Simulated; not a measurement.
# ZrBO4Si, PBE: a self-consistent calculation at fixed positions

Program: an electronic-structure code (development build), plane waves with its own PAW datasets. The cell is a known structure type with other elements put in, at an estimated volume. It was generated, and needn't be a real material.

## Input

Lengths are in Å, energies in eV and positions fractional. Keys for the starting density, mixing and convergence are left out.

```yaml
crystal:
  lattice:
    - [0.0, 4.513191, 0.0]
    - [4.513191, 0.0, 0.0]
    - [2.256595, 2.256595, -3.492899]
  atoms:
    - { symbol: Zr, position: [0.5, 0.5, 0.0] }
    - { symbol: B, position: [0.75, 0.25, 0.5] }
    - { symbol: O, position: [0.283, 0.3984, 0.743] }
    - { symbol: O, position: [0.6016, 0.026, 0.257] }
    - { symbol: O, position: [0.974, 0.8586, 0.743] }
    - { symbol: O, position: [0.1414, 0.717, 0.257] }
    - { symbol: Si, position: [0.0, 0.0, 0.0] }
kpoints:
  mp_grid: { grid: [5, 5, 5], shift: [0.0, 0.0, 0.0] }
magnetization:
  spin_polarized: false
scf:
  occupations: { method: fermi_dirac }
  lower_state_search: "off"
hamiltonian:
  pseudopotentials: { kind: paw }
  xc: pbe
basis:
  ecutwfc: 420
```

## Result

- Free energy: -7244.2309 eV per cell, -1034.8901 eV per atom (its zero depends on the PAW datasets)
- Energy extrapolated to zero smearing: -7244.1772 eV per cell
- Valence electrons: 43
- k-points at the start of the run: 21
- Spin: not polarised

Electrons near each atom are the smooth valence density's integral over a sphere (radii in Å: Zr 1.40, B 1.15, O 0.95, Si 1.40). The spheres may overlap, only waves up to 11 Å⁻¹ are summed, and the values aren't ionic charges.

| Atom | Electrons |
|---|---|
| Zr 1 | 10.23 |
| B 2 | 2.31 |
| O 3 | 5.80 |
| O 4 | 5.80 |
| O 5 | 5.80 |
| O 6 | 5.80 |
| Si 7 | 6.74 |

Long-wave Fourier components of the smooth valence density, as its integral over the cell times exp(-iG·r), in electrons:

| h k l | d, Å | Re | Im |
|---|---|---|---|
| 0 1 0 | 3.791 | -2.63 | 3.28 |
| 0 1 1 | 3.791 | -2.63 | -3.28 |
| 1 0 0 | 3.791 | -2.63 | -3.28 |
| 1 0 1 | 3.791 | -2.63 | 3.28 |
| 0 0 1 | 3.493 | 5.89 | 0.00 |
| 1 1 1 | 3.191 | 4.48 | 0.00 |
| 1 -1 0 | 3.191 | 4.48 | 0.00 |
| 1 1 0 | 2.356 | 5.45 | 12.2 |
| 1 1 2 | 2.356 | 5.45 | -12.2 |
| 1 -1 1 | 2.356 | 5.45 | 12.2 |
| 1 -1 -1 | 2.356 | 5.45 | -12.2 |
| 0 2 1 | 2.257 | -4.51 | 0.00 |
| 2 0 1 | 2.257 | -4.51 | 0.00 |
| 0 1 2 | 2.069 | -5.42 | -3.30 |

This state isn't known to be the ground state.
